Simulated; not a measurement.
# Ge2Zr2In2, r2SCAN: a self-consistent calculation at fixed positions

Program: an electronic-structure code (development build), plane waves with its own PAW datasets. The cell is a known structure type with other elements put in, then strained and with its atoms displaced. It was generated, and needn't be a real material.

## Input

Lengths are in Å, energies in eV and positions fractional. Keys for the starting density, mixing and convergence are left out.

```yaml
crystal:
  lattice:
    - [3.513895, 0.110763, -0.011299]
    - [0.110763, 3.718732, 0.041883]
    - [-0.02504, 0.092816, 8.69607]
  atoms:
    - { symbol: Ge, position: [0.932645, 0.977918, 0.006919] }
    - { symbol: Ge, position: [0.498006, 0.509052, 0.989841] }
    - { symbol: Zr, position: [0.970564, 0.525599, 0.280435] }
    - { symbol: Zr, position: [0.441541, 0.016001, 0.722603] }
    - { symbol: In, position: [0.959264, 0.488061, 0.607908] }
    - { symbol: In, position: [0.536128, 0.050624, 0.378326] }
kpoints:
  mp_grid: { grid: [5, 5, 2], shift: [0.0, 0.5, 0.0] }
magnetization:
  spin_polarized: false
scf:
  occupations: { method: fermi_dirac, width: 0.0101 }
  lower_state_search: "off"
hamiltonian:
  pseudopotentials: { kind: paw }
  xc: r2scan
basis:
  ecutwfc: 500
```

## Result

- Free energy: -28217.3109 eV per cell, -4702.8852 eV per atom (its zero depends on the PAW datasets)
- Energy extrapolated to zero smearing: -28217.3104 eV per cell
- Valence electrons: 78
- k-points at the start of the run: 26
- Spin: not polarised

Electrons near each atom are the smooth valence density's integral over a sphere (radii in Å: Ge 1.40, Zr 1.40, In 1.40). The spheres may overlap, only waves up to 11 Å⁻¹ are summed, and the values aren't ionic charges.

| Atom | Electrons |
|---|---|
| Ge 1 | 13.20 |
| Ge 2 | 13.19 |
| Zr 3 | 10.31 |
| Zr 4 | 10.20 |
| In 5 | 11.93 |
| In 6 | 11.97 |

Long-wave Fourier components of the smooth valence density, as its integral over the cell times exp(-iG·r), in electrons:

| h k l | d, Å | Re | Im |
|---|---|---|---|
| 0 0 1 | 8.694 | 4.49 | -0.48 |
| 0 0 2 | 4.347 | 9.66 | 1.01 |
| 0 1 0 | 3.713 | -0.47 | -0.92 |
| 1 0 0 | 3.509 | -0.59 | 7.14 |
| 0 1 1 | 3.442 | 1.19 | 5.74 |
| 0 1 -1 | 3.387 | 0.48 | 3.05 |
| 1 0 -1 | 3.262 | -5.13 | 4.04 |
| 1 0 1 | 3.246 | 2.13 | -1.51 |
| 0 0 3 | 2.898 | 32.8 | 1.45 |
| 0 1 2 | 2.855 | -0.14 | 9.32 |
| 0 1 -2 | 2.793 | -2.59 | -6.51 |
| 1 0 -2 | 2.740 | 0.74 | 16.6 |
| 1 0 2 | 2.721 | -0.35 | -6.66 |
| 1 1 0 | 2.632 | -5.11 | 4.26 |

This state isn't known to be the ground state.
